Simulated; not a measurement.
# Na2S4Sb2, r2SCAN: a self-consistent calculation at fixed positions

Program: an electronic-structure code (development build), plane waves with its own PAW datasets. The cell is disordered. It was generated, and needn't be a real material.

## Input

Lengths are in Å, energies in eV and positions fractional. Keys for the starting density, mixing and convergence are left out.

```yaml
crystal:
  lattice:
    - [6.09126, -0.240071, 0.769297]
    - [-0.3432, 5.895614, -0.439494]
    - [-1.264628, -0.221695, 5.457614]
  atoms:
    - { symbol: Na, position: [0.061454, 0.052928, 0.143258] }
    - { symbol: Na, position: [0.410903, 0.189863, 0.667109] }
    - { symbol: S, position: [0.496947, 0.851056, 0.177736] }
    - { symbol: S, position: [0.854447, 0.032661, 0.60567] }
    - { symbol: Sb, position: [0.112922, 0.538567, 0.92834] }
    - { symbol: Sb, position: [0.782386, 0.524117, 0.328007] }
    - { symbol: S, position: [0.696584, 0.691436, 0.820531] }
    - { symbol: S, position: [0.331164, 0.677817, 0.537526] }
kpoints:
  mp_grid: { grid: [3, 3, 3], shift: [0.0, 0.0, 0.0] }
magnetization:
  spin_polarized: false
scf:
  occupations: { method: fermi_dirac }
  lower_state_search: "off"
hamiltonian:
  pseudopotentials: { kind: paw }
  xc: r2scan
basis:
  ecutwfc: 500
```

## Result

- Free energy: -19598.2595 eV per cell, -2449.7824 eV per atom (its zero depends on the PAW datasets)
- Energy extrapolated to zero smearing: -19598.1799 eV per cell
- Valence electrons: 72
- k-points at the start of the run: 14
- Spin: not polarised

Electrons near each atom are the smooth valence density's integral over a sphere (radii in Å: Na 1.40, S 1.32, Sb 1.40). The spheres may overlap, only waves up to 11 Å⁻¹ are summed, and the values aren't ionic charges.

| Atom | Electrons |
|---|---|
| Na 1 | 8.20 |
| Na 2 | 8.16 |
| S 3 | 5.10 |
| S 4 | 5.08 |
| Sb 5 | 12.89 |
| Sb 6 | 12.78 |
| S 7 | 5.08 |
| S 8 | 5.09 |

Long-wave Fourier components of the smooth valence density, as the integral over the cell of the density times exp(-iG·r), in electrons:

| h k l | d, Å | Re | Im |
|---|---|---|---|
| 1 0 0 | 6.072 | 7.10 | 1.03 |
| 0 1 0 | 5.853 | -10.4 | 6.60 |
| 0 0 1 | 5.544 | 2.00 | -0.78 |
| 1 -1 0 | 4.483 | -0.91 | -3.66 |
| 1 0 -1 | 4.343 | 2.23 | -3.37 |
| 0 1 -1 | 4.267 | -6.28 | 3.21 |
| 1 1 0 | 3.988 | -8.50 | -4.87 |
| 1 0 1 | 3.884 | 20.4 | -14.3 |
| 0 1 1 | 3.820 | 1.29 | 3.99 |
| 1 1 -1 | 3.493 | 16.0 | 9.68 |
| 1 -1 1 | 3.490 | -7.70 | 5.38 |
| 1 -1 -1 | 3.483 | 2.15 | 10.6 |
| 2 0 0 | 3.036 | -0.55 | -0.72 |
| 1 1 1 | 3.031 | -21.8 | -3.81 |

This state isn't known to be the ground state.
